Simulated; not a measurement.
# Cr6Os2SrIn3Mg, a composed functional: a self-consistent calculation at fixed positions

Program: an electronic-structure code (development build), plane waves with its own PAW datasets. The cell is a stack of two films. It was generated, and needn't be a real material.

## Input

Lengths are in Å, energies in eV and positions fractional. Keys for the starting density, mixing and convergence are left out.

```yaml
crystal:
  lattice:
    - [4.720143, -0.014415, 0.121796]
    - [-0.014415, 4.695302, 0.022788]
    - [0.30785, 0.0576, 11.688922]
  atoms:
    - { symbol: Cr, position: [0.723822, 0.132176, 0.247623] }
    - { symbol: Cr, position: [0.219156, 0.385598, 0.344777] }
    - { symbol: Cr, position: [0.77263, 0.107872, 0.060747] }
    - { symbol: Cr, position: [0.272329, 0.917694, 0.348058] }
    - { symbol: Cr, position: [0.018392, 0.643779, 0.142391] }
    - { symbol: Cr, position: [0.466649, 0.639075, 0.130929] }
    - { symbol: Os, position: [0.262188, 0.128834, 0.135374] }
    - { symbol: Os, position: [0.741017, 0.621655, 0.35653] }
    - { symbol: Sr, position: [0.227965, 0.350096, 0.621725] }
    - { symbol: In, position: [0.68797, 0.921698, 0.514247] }
    - { symbol: In, position: [0.700472, 0.892121, 0.759508] }
    - { symbol: In, position: [0.216108, 0.851961, 0.91897] }
    - { symbol: Mg, position: [0.700147, 0.313499, 0.898731] }
kpoints:
  mp_grid: { grid: [4, 4, 2], shift: [0.5, 0.5, 0.5] }
magnetization:
  spin_polarized: false
scf:
  occupations: { method: fermi_dirac, width: 0.0468 }
  lower_state_search: "off"
hamiltonian:
  pseudopotentials: { kind: paw }
  xc:
    exchange: { pbe: { weight: 1.0, kappa: 1.23, mu: 0.1881 } }
    correlation: pbe
basis:
  ecutwfc: 420
```

## Result

- Free energy: -65078.1438 eV per cell, -5006.0111 eV per atom (its zero depends on the PAW datasets)
- Energy extrapolated to zero smearing: -65078.0983 eV per cell
- Valence electrons: 175
- k-points at the start of the run: 16
- Spin: not polarised

Electrons near each atom are the smooth valence density's integral over a sphere (radii in Å: Cr 1.40, Os 1.40, Sr 1.40, In 1.40, Mg 1.40). The spheres may overlap, only waves up to 11 Å⁻¹ are summed, and the values aren't ionic charges.

| Atom | Electrons |
|---|---|
| Cr 1 | 13.66 |
| Cr 2 | 13.61 |
| Cr 3 | 13.87 |
| Cr 4 | 13.59 |
| Cr 5 | 13.75 |
| Cr 6 | 13.75 |
| Os 7 | 15.05 |
| Os 8 | 14.95 |
| Sr 9 | 8.00 |
| In 10 | 11.75 |
| In 11 | 11.56 |
| In 12 | 11.48 |
| Mg 13 | 9.20 |

Long-wave Fourier components of the smooth valence density, as its integral over the cell times exp(-iG·r), in electrons:

| h k l | d, Å | Re | Im |
|---|---|---|---|
| 0 0 1 | 11.677 | 15.9 | -53.3 |
| 0 0 2 | 5.838 | -12.0 | -0.98 |
| 1 0 0 | 4.715 | -7.62 | 6.72 |
| 0 1 0 | 4.695 | 18.8 | 5.83 |
| 1 0 1 | 4.454 | -7.93 | -2.32 |
| 0 1 1 | 4.371 | 4.58 | 1.28 |
| 0 1 -1 | 4.341 | 7.69 | -11.0 |
| 1 0 -1 | 4.295 | 14.1 | 1.57 |
| 0 0 3 | 3.892 | -1.14 | -12.7 |
| 1 0 2 | 3.765 | -1.49 | -0.52 |
| 0 1 2 | 3.677 | -2.00 | -1.41 |
| 0 1 -2 | 3.641 | 9.82 | 2.80 |
| 1 0 -2 | 3.578 | 3.18 | 2.30 |
| 1 -1 0 | 3.338 | -6.55 | 10.7 |

This state isn't known to be the ground state.
